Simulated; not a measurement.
# Dy2F2S2, PBE: a self-consistent calculation at fixed positions

Program: an electronic-structure code (development build), plane waves with its own PAW datasets. The cell is a known structure type with other elements put in, then strained and with its atoms displaced. It was generated, and needn't be a real material.

## Input

Lengths are in Å, energies in eV and positions fractional. Keys for the starting density, mixing and convergence are left out.

```yaml
crystal:
  lattice:
    - [3.776451, 0.000336, -0.000339]
    - [0.000336, 3.777931, -2.3e-05]
    - [-0.000596, -4.1e-05, 6.643417]
  atoms:
    - { symbol: Dy, position: [0.280273, 0.200405, 0.228051] }
    - { symbol: Dy, position: [0.749509, 0.811337, 0.758186] }
    - { symbol: F, position: [0.838952, 0.142027, 0.989244] }
    - { symbol: F, position: [0.229417, 0.662158, 0.997835] }
    - { symbol: S, position: [0.2493, 0.269712, 0.630332] }
    - { symbol: S, position: [0.769045, 0.792958, 0.363129] }
kpoints:
  mp_grid: { grid: [5, 5, 3], shift: [0.0, 0.0, 0.0] }
magnetization:
  spin_polarized: false
scf:
  occupations: { method: fermi_dirac }
  lower_state_search: "off"
hamiltonian:
  pseudopotentials: { kind: paw }
  xc: pbe
basis:
  ecutwfc: 420
```

## Result

- Free energy: -24633.8844 eV per cell, -4105.6474 eV per atom (its zero depends on the PAW datasets)
- Energy extrapolated to zero smearing: -24633.1499 eV per cell
- Valence electrons: 66
- k-points at the start of the run: 38
- Spin: not polarised

Electrons near each atom are the smooth valence density's integral over a sphere (radii in Å: Dy 1.40, F 0.96, S 1.32). The spheres may overlap, only waves up to 11 Å⁻¹ are summed, and the values aren't ionic charges.

| Atom | Electrons |
|---|---|
| Dy 1 | 17.94 |
| Dy 2 | 18.07 |
| F 3 | 6.79 |
| F 4 | 6.72 |
| S 5 | 5.43 |
| S 6 | 5.48 |

Long-wave Fourier components of the smooth valence density, as its integral over the cell times exp(-iG·r), in electrons:

| h k l | d, Å | Re | Im |
|---|---|---|---|
| 0 0 1 | 6.643 | 9.76 | 0.55 |
| 0 1 0 | 3.778 | 11.1 | 0.00 |
| 1 0 0 | 3.776 | 1.64 | -0.65 |
| 0 0 2 | 3.322 | -15.7 | -1.40 |
| 0 1 -1 | 3.284 | 21.4 | -0.76 |
| 0 1 1 | 3.284 | -19.2 | -0.29 |
| 1 0 -1 | 3.283 | 25.3 | -4.29 |
| 1 0 1 | 3.283 | -18.9 | 0.55 |
| 1 1 0 | 2.671 | -17.3 | 7.85 |
| 1 -1 0 | 2.671 | 18.7 | 6.39 |
| 0 1 -2 | 2.495 | -0.06 | -0.39 |
| 0 1 2 | 2.495 | -13.8 | 0.80 |
| 1 0 -2 | 2.494 | 13.2 | -2.55 |
| 1 0 2 | 2.494 | -2.76 | -0.31 |

This state isn't known to be the ground state.
